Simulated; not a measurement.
# Ta2Se4, HSE06: a self-consistent calculation at fixed positions

Program: an electronic-structure code (development build), plane waves with its own PAW datasets. The cell is strained, with displaced atoms. It was generated, and needn't be a real material.

## Input

Lengths are in Å, energies in eV and positions fractional. Keys for the starting density, mixing and convergence are left out.

```yaml
crystal:
  lattice:
    - [3.541657, -0.068368, 0.01145]
    - [-1.830037, 2.963894, -0.004773]
    - [0.04243, 0.004076, 12.656232]
  atoms:
    - { symbol: Ta, position: [0.017563, 0.032684, 0.251739] }
    - { symbol: Ta, position: [0.984824, 0.98877, 0.747281] }
    - { symbol: Se, position: [0.331337, 0.65577, 0.116549] }
    - { symbol: Se, position: [0.680872, 0.315572, 0.626161] }
    - { symbol: Se, position: [0.329955, 0.680657, 0.383356] }
    - { symbol: Se, position: [0.684132, 0.349614, 0.884667] }
kpoints:
  mp_grid: { grid: [4, 4, 1], shift: [0, 0, 0] }
magnetization:
  spin_polarized: false
scf:
  occupations: { method: fermi_dirac }
hamiltonian:
  pseudopotentials: { kind: paw }
  xc: hse06
basis:
  ecutwfc: 420
```

## Result

The hybrid ran on the mesh above. Its free energy and density were then corrected to a 6×6×2 mesh, by adding the change that a PBE run showed between the two meshes.

- Free energy: -41752.6604 eV per cell, -6958.7767 eV per atom (its zero depends on the PAW datasets)
- Valence electrons: 90
- k-points at the start of the run: 10
- Spin: not polarised

Electrons near each atom are the smooth valence density's integral over a sphere (radii in Å: Ta 1.40, Se 1.40). The spheres may overlap, only waves up to 11 Å⁻¹ are summed, and the values aren't ionic charges.

| Atom | Electrons |
|---|---|
| Ta 1 | 11.15 |
| Ta 2 | 11.24 |
| Se 3 | 15.15 |
| Se 4 | 15.31 |
| Se 5 | 15.19 |
| Se 6 | 15.12 |

Long-wave Fourier components of the smooth valence density, as its integral over the cell times exp(-iG·r), in electrons:

| h k l | d, Å | Re | Im |
|---|---|---|---|
| 0 0 1 | 12.656 | 0.40 | 0.58 |
| 0 0 2 | 6.328 | -17.1 | -0.22 |
| 0 0 3 | 4.219 | 2.74 | -1.36 |
| 0 0 4 | 3.164 | -30.5 | 3.18 |
| 1 -1 0 | 3.084 | -11.2 | 1.77 |
| 1 -1 1 | 3.000 | 26.8 | -1.79 |
| 1 -1 -1 | 2.992 | -23.0 | 0.55 |
| 1 0 0 | 2.978 | -6.66 | 0.72 |
| 0 1 0 | 2.928 | -8.63 | -0.75 |
| 1 0 1 | 2.902 | -27.4 | 1.44 |
| 1 0 -1 | 2.895 | 26.8 | -0.36 |
| 0 1 1 | 2.853 | 20.2 | -0.27 |
| 0 1 -1 | 2.852 | -26.0 | -0.14 |
| 1 -1 2 | 2.778 | -11.4 | 0.30 |

This state isn't known to be the ground state.
